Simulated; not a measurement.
# Pd3In3Dy3, PBE: a self-consistent calculation at fixed positions

Program: an electronic-structure code (development build), plane waves with its own PAW datasets. The cell is a known structure type with other elements put in, then strained and with its atoms displaced. It was generated, and needn't be a real material.

## Input

Lengths are in Å, energies in eV and positions fractional. Keys for the starting density, mixing and convergence are left out.

```yaml
crystal:
  lattice:
    - [7.635981, 0.032062, 0.010101]
    - [-3.790225, 6.575533, -0.113541]
    - [0.00488, -0.060527, 3.629852]
  atoms:
    - { symbol: Pd, position: [0.022518, 0.997716, 0.534329] }
    - { symbol: Pd, position: [0.33802, 0.709399, 0.944727] }
    - { symbol: Pd, position: [0.662364, 0.344486, 0.954559] }
    - { symbol: In, position: [0.200448, 0.987462, 0.066767] }
    - { symbol: In, position: [0.771656, 0.750624, 0.955504] }
    - { symbol: In, position: [0.996719, 0.264087, 0.016484] }
    - { symbol: Dy, position: [0.559958, 0.97595, 0.491119] }
    - { symbol: Dy, position: [0.401749, 0.395922, 0.500909] }
    - { symbol: Dy, position: [0.020176, 0.588453, 0.533791] }
kpoints:
  mp_grid: { grid: [3, 3, 5], shift: [0.5, 0.5, 0.5] }
magnetization:
  spin_polarized: false
scf:
  occupations: { method: fermi_dirac }
  lower_state_search: "off"
hamiltonian:
  pseudopotentials: { kind: paw }
  xc: pbe
basis:
  ecutwfc: 420
```

## Result

- Free energy: -69520.6513 eV per cell, -7724.5168 eV per atom (its zero depends on the PAW datasets)
- Energy extrapolated to zero smearing: -69519.5016 eV per cell
- Valence electrons: 153
- k-points at the start of the run: 23
- Spin: not polarised

Electrons near each atom are the smooth valence density's integral over a sphere (radii in Å: Pd 1.40, In 1.40, Dy 1.40). The spheres may overlap, only waves up to 11 Å⁻¹ are summed, and the values aren't ionic charges.

| Atom | Electrons |
|---|---|
| Pd 1 | 17.95 |
| Pd 2 | 17.54 |
| Pd 3 | 17.36 |
| In 4 | 12.13 |
| In 5 | 11.70 |
| In 6 | 11.63 |
| Dy 7 | 18.05 |
| Dy 8 | 17.98 |
| Dy 9 | 18.10 |

Long-wave Fourier components of the smooth valence density, as its integral over the cell times exp(-iG·r), in electrons:

| h k l | d, Å | Re | Im |
|---|---|---|---|
| 1 0 0 | 6.631 | 2.06 | -7.63 |
| 0 1 0 | 6.589 | 1.79 | 4.69 |
| 1 -1 0 | 6.582 | -3.05 | -5.99 |
| 1 1 0 | 3.821 | 12.7 | 4.00 |
| 2 -1 0 | 3.818 | 16.2 | -10.4 |
| 1 -2 0 | 3.794 | 15.5 | 17.6 |
| 0 0 1 | 3.628 | -5.04 | 11.4 |
| 2 0 0 | 3.316 | 21.8 | -5.67 |
| 0 2 0 | 3.294 | 11.1 | 13.6 |
| 2 -2 0 | 3.291 | 24.6 | -17.1 |
| 0 1 -1 | 3.224 | -1.14 | 7.53 |
| 1 -1 1 | 3.204 | -6.30 | -3.52 |
| 1 0 -1 | 3.202 | 0.98 | 6.74 |
| 1 0 1 | 3.164 | -6.24 | 7.61 |

This state isn't known to be the ground state.
